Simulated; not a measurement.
# Co2Na2F6, r2SCAN +U: a self-consistent calculation at fixed positions

Program: an electronic-structure code (development build), plane waves with its own PAW datasets. The cell is a known structure type with other elements put in, then strained and with its atoms displaced. It was generated, and needn't be a real material.

## Input

Lengths are in Å, energies in eV and positions fractional. Keys for the starting density, mixing and convergence are left out.

```yaml
crystal:
  lattice:
    - [2.965182, -0.026837, -0.037204]
    - [1.527122, -5.22825, -0.049186]
    - [0.090802, -0.044987, -7.431228]
  atoms:
    - { symbol: Co, position: [0.009372, 0.996033, 0.018952] }
    - { symbol: Co, position: [0.03634, 0.99787, 0.501476] }
    - { symbol: Na, position: [0.191366, 0.503899, 0.749611] }
    - { symbol: Na, position: [0.781831, 0.503021, 0.249078] }
    - { symbol: F, position: [0.869236, 0.151444, 0.764883] }
    - { symbol: F, position: [0.112911, 0.823074, 0.239595] }
    - { symbol: F, position: [0.647275, 0.73406, 0.955365] }
    - { symbol: F, position: [0.365518, 0.255129, 0.443156] }
    - { symbol: F, position: [0.409429, 0.253626, 0.058565] }
    - { symbol: F, position: [0.657353, 0.755058, 0.557461] }
kpoints:
  mp_grid: { grid: [6, 4, 3], shift: [0.5, 0.5, 0.0] }
magnetization:
  spin_polarized: false
scf:
  occupations: { method: fermi_dirac }
  lower_state_search: "off"
hamiltonian:
  pseudopotentials: { kind: paw }
  xc: r2scan
  hubbard: { projectors: atomic, sites: [{ species: Co, l: d, u_eff: 5.98 }] }
basis:
  ecutwfc: 500
```

## Result

- Free energy: -18097.8298 eV per cell, -1809.7830 eV per atom (its zero depends on the PAW datasets)
- Energy extrapolated to zero smearing: -18097.7373 eV per cell
- Valence electrons: 94
- k-points at the start of the run: 36
- Spin: not polarised

Electrons near each atom are the smooth valence density's integral over a sphere (radii in Å: Co 1.39, Na 1.40, F 0.96). The spheres may overlap, only waves up to 11 Å⁻¹ are summed, and the values aren't ionic charges.

| Atom | Electrons |
|---|---|
| Co 1 | 16.76 |
| Co 2 | 16.55 |
| Na 3 | 8.33 |
| Na 4 | 8.39 |
| F 5 | 6.73 |
| F 6 | 6.78 |
| F 7 | 6.74 |
| F 8 | 6.75 |
| F 9 | 6.75 |
| F 10 | 6.76 |

Eigenvalues of the Hubbard occupation matrices (for one spin):

- Co 1 3d: 0.18 0.59 1.00 1.00 1.00
- Co 2 3d: 0.15 0.66 1.00 1.00 1.00

Long-wave Fourier components of the smooth valence density, as its integral over the cell times exp(-iG·r), in electrons:

| h k l | d, Å | Re | Im |
|---|---|---|---|
| 0 0 1 | 7.429 | 1.14 | -2.27 |
| 0 1 0 | 5.214 | 20.2 | 1.40 |
| 0 1 1 | 4.291 | 1.99 | -0.43 |
| 0 1 -1 | 4.245 | -2.77 | 0.87 |
| 0 0 2 | 3.715 | 19.1 | -4.10 |
| 0 1 2 | 3.042 | 34.0 | -3.01 |
| 0 1 -2 | 3.009 | 29.5 | 3.45 |
| 1 1 0 | 2.864 | 15.4 | -0.02 |
| 1 0 0 | 2.838 | 21.1 | -0.87 |
| 1 1 1 | 2.697 | -2.41 | 0.07 |
| 1 0 1 | 2.670 | -0.46 | 3.36 |
| 1 1 -1 | 2.649 | 7.11 | 4.12 |
| 1 0 -1 | 2.634 | -0.42 | 2.88 |
| 0 2 0 | 2.607 | 10.9 | -0.55 |

This state isn't known to be the ground state.
